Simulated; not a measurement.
# C2, LDA: a self-consistent calculation at fixed positions

Program: an electronic-structure code (development build), plane waves with its own PAW datasets. The cell matches entry 2300703 of the Crystallography Open Database, at 1.043 times its volume per atom.

## Input

Lengths are in Å, energies in eV and positions fractional. Keys for the starting density, mixing and convergence are left out.

```yaml
crystal:
  lattice:
    - [0.0, 1.810971, 1.810971]
    - [1.810971, 0.0, 1.810971]
    - [1.810971, 1.810971, 0.0]
  atoms:
    - { symbol: C, position: [0.0, 0.0, 0.0] }
    - { symbol: C, position: [0.25, 0.25, 0.25] }
kpoints:
  mp_grid: { grid: [8, 8, 8], shift: [0.0, 0.0, 0.0] }
magnetization:
  spin_polarized: false
scf:
  occupations: { method: fermi_dirac }
  lower_state_search: "off"
hamiltonian:
  pseudopotentials: { kind: paw }
  xc: lda
basis:
  ecutwfc: 420
```

## Result

- Free energy: -485.8966 eV per cell, -242.9483 eV per atom (its zero depends on the PAW datasets)
- Energy extrapolated to zero smearing: -485.8966 eV per cell
- Valence electrons: 8
- k-points at the start of the run: 29
- Spin: not polarised

Electrons near each atom are the smooth valence density's integral over a sphere (radii in Å: C 1.06). The spheres may overlap, only waves up to 11 Å⁻¹ are summed, and the values aren't ionic charges.

| Atom | Electrons |
|---|---|
| C 1 | 4.56 |
| C 2 | 4.56 |

Long-wave Fourier components of the smooth valence density, as its integral over the cell times exp(-iG·r), in electrons:

| h k l | d, Å | Re | Im |
|---|---|---|---|
| 0 0 1 | 2.091 | 1.40 | -1.40 |
| 0 1 0 | 2.091 | 1.40 | -1.40 |
| 1 0 0 | 2.091 | 1.40 | -1.40 |
| 1 1 1 | 2.091 | 1.40 | 1.40 |
| 0 1 -1 | 1.280 | 0.43 | 0.00 |
| 1 0 -1 | 1.280 | 0.43 | 0.00 |
| 1 1 2 | 1.280 | 0.43 | 0.00 |
| 1 2 1 | 1.280 | 0.43 | 0.00 |
| 1 -1 0 | 1.280 | 0.43 | 0.00 |
| 2 1 1 | 1.280 | 0.43 | 0.00 |
| 0 0 2 | 1.046 | 0.00 | -0.23 |
| 0 2 0 | 1.046 | 0.00 | -0.23 |
| 2 0 0 | 1.046 | 0.00 | -0.23 |
| 2 2 2 | 1.046 | 0.00 | 0.23 |

This state isn't known to be the ground state.
